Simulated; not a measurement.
# Mn4V4As4, PBE: a self-consistent calculation at fixed positions

Program: an electronic-structure code (development build), plane waves with its own PAW datasets. The cell is strained, with displaced atoms. It was generated, and needn't be a real material.

## Input

Lengths are in Å, energies in eV and positions fractional. Keys for the starting density, mixing and convergence are left out.

```yaml
crystal:
  lattice:
    - [7.478205, 0.023735, -0.005487]
    - [0.011867, 3.714997, -0.004717]
    - [3.734324, 0.00365, 6.485963]
  atoms:
    - { symbol: Mn, position: [0.331942, 0.498133, 0.352403] }
    - { symbol: Mn, position: [0.808268, 0.494076, 0.342851] }
    - { symbol: Mn, position: [0.428624, 0.052354, 0.63686] }
    - { symbol: Mn, position: [0.917211, 0.932858, 0.641589] }
    - { symbol: V, position: [0.983237, 0.987059, 0.016816] }
    - { symbol: V, position: [0.509264, 0.005056, 0.976944] }
    - { symbol: V, position: [0.241143, 0.533002, 0.005524] }
    - { symbol: V, position: [0.760842, 0.477768, 0.999532] }
    - { symbol: As, position: [0.129163, 0.422176, 0.733624] }
    - { symbol: As, position: [0.638403, 0.496747, 0.706687] }
    - { symbol: As, position: [0.112586, 0.04592, 0.283932] }
    - { symbol: As, position: [0.614846, 0.008917, 0.270883] }
kpoints:
  mp_grid: { grid: [3, 5, 3], shift: [0.0, 0.5, 0.5] }
magnetization:
  spin_polarized: false
scf:
  occupations: { method: fermi_dirac }
  lower_state_search: "off"
hamiltonian:
  pseudopotentials: { kind: paw }
  xc: pbe
basis:
  ecutwfc: 420
```

## Result

- Free energy: -46669.3783 eV per cell, -3889.1149 eV per atom (its zero depends on the PAW datasets)
- Energy extrapolated to zero smearing: -46669.0907 eV per cell
- Valence electrons: 172
- k-points at the start of the run: 23
- Spin: not polarised

Electrons near each atom are the smooth valence density's integral over a sphere (radii in Å: Mn 1.40, V 1.40, As 1.40). The spheres may overlap, only waves up to 11 Å⁻¹ are summed, and the values aren't ionic charges.

| Atom | Electrons |
|---|---|
| Mn 1 | 14.36 |
| Mn 2 | 14.55 |
| Mn 3 | 14.51 |
| Mn 4 | 14.44 |
| V 5 | 12.52 |
| V 6 | 12.30 |
| V 7 | 12.33 |
| V 8 | 12.46 |
| As 9 | 14.43 |
| As 10 | 14.43 |
| As 11 | 14.35 |
| As 12 | 14.53 |

Long-wave Fourier components of the smooth valence density, as its integral over the cell times exp(-iG·r), in electrons:

| h k l | d, Å | Re | Im |
|---|---|---|---|
| 0 0 1 | 6.489 | 3.35 | -1.44 |
| 1 0 0 | 6.483 | -0.18 | 4.32 |
| 1 0 1 | 6.475 | 3.95 | -0.36 |
| 1 0 -1 | 3.747 | 3.29 | 1.10 |
| 1 0 2 | 3.742 | 3.45 | -2.65 |
| 2 0 1 | 3.739 | -0.30 | 3.87 |
| 0 1 0 | 3.715 | -0.55 | -7.91 |
| 0 0 2 | 3.244 | -15.6 | -1.39 |
| 2 0 0 | 3.242 | -0.88 | -6.08 |
| 2 0 2 | 3.238 | 3.32 | 9.43 |
| 1 1 0 | 3.233 | -5.64 | 3.14 |
| 1 1 1 | 3.228 | -0.81 | -7.91 |
| 0 1 -1 | 3.228 | -0.63 | 7.75 |
| 0 1 1 | 3.220 | 0.47 | -3.53 |

This state isn't known to be the ground state.
